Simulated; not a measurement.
# Be12Y, a composed functional: a self-consistent calculation at fixed positions

Program: an electronic-structure code (development build), plane waves with its own PAW datasets. The cell is a known structure type with other elements put in, at an estimated volume. It was generated, and needn't be a real material.

## Input

Lengths are in Å, energies in eV and positions fractional. Keys for the starting density, mixing and convergence are left out.

```yaml
crystal:
  lattice:
    - [0.0, 0.0, 4.477728]
    - [3.839173, -3.839173, 2.238864]
    - [3.839173, 3.839173, -2.238864]
  atoms:
    - { symbol: Be, position: [0.5, 0.0, 0.5] }
    - { symbol: Be, position: [0.5, 0.5, 0.0] }
    - { symbol: Be, position: [0.0, 0.0, 0.5] }
    - { symbol: Be, position: [0.0, 0.5, 0.0] }
    - { symbol: "Y", position: [0.0, 0.0, 0.0] }
    - { symbol: Be, position: [0.0, 0.361, 0.361] }
    - { symbol: Be, position: [0.361, 0.639, 0.361] }
    - { symbol: Be, position: [0.0, 0.639, 0.639] }
    - { symbol: Be, position: [0.639, 0.361, 0.639] }
    - { symbol: Be, position: [0.5, 0.777, 0.777] }
    - { symbol: Be, position: [0.277, 0.223, 0.777] }
    - { symbol: Be, position: [0.5, 0.223, 0.223] }
    - { symbol: Be, position: [0.723, 0.777, 0.223] }
kpoints:
  mp_grid: { grid: [5, 4, 4], shift: [0.5, 0.5, 0.5] }
magnetization:
  spin_polarized: false
scf:
  occupations: { method: fermi_dirac }
  lower_state_search: "off"
hamiltonian:
  pseudopotentials: { kind: paw }
  xc: { exchange: rpw86, correlation: lda }
basis:
  ecutwfc: 420
```

## Result

- Free energy: -5103.9018 eV per cell, -392.6078 eV per atom (its zero depends on the PAW datasets)
- Energy extrapolated to zero smearing: -5103.8626 eV per cell
- Valence electrons: 35
- k-points at the start of the run: 26
- Spin: not polarised

Electrons near each atom are the smooth valence density's integral over a sphere (radii in Å: Be 1.31, Y 1.40). The spheres may overlap, only waves up to 11 Å⁻¹ are summed, and the values aren't ionic charges.

| Atom | Electrons |
|---|---|
| Be 1 | 2.20 |
| Be 2 | 2.20 |
| Be 3 | 2.20 |
| Be 4 | 2.20 |
| Y 5 | 9.13 |
| Be 6 | 1.98 |
| Be 7 | 1.98 |
| Be 8 | 1.98 |
| Be 9 | 1.98 |
| Be 10 | 2.11 |
| Be 11 | 2.11 |
| Be 12 | 2.11 |
| Be 13 | 2.11 |

Long-wave Fourier components of the smooth valence density, as its integral over the cell times exp(-iG·r), in electrons:

| h k l | d, Å | Re | Im |
|---|---|---|---|
| 0 0 1 | 5.429 | 5.86 | 0.00 |
| 0 1 0 | 5.429 | 5.86 | 0.00 |
| 1 0 0 | 3.868 | 5.21 | 0.00 |
| 1 0 -1 | 3.868 | 5.20 | 0.00 |
| 1 1 0 | 3.868 | 5.20 | 0.00 |
| 1 1 -1 | 3.868 | 5.21 | 0.00 |
| 0 1 1 | 3.839 | 4.45 | 0.00 |
| 0 1 -1 | 3.839 | 4.45 | 0.00 |
| 1 0 1 | 2.725 | 4.68 | 0.00 |
| 1 0 -2 | 2.725 | 4.68 | 0.00 |
| 1 1 1 | 2.725 | 4.68 | 0.00 |
| 1 1 -2 | 2.725 | 4.68 | 0.00 |
| 1 2 0 | 2.725 | 4.68 | 0.00 |
| 1 2 -1 | 2.725 | 4.68 | 0.00 |

This state isn't known to be the ground state.
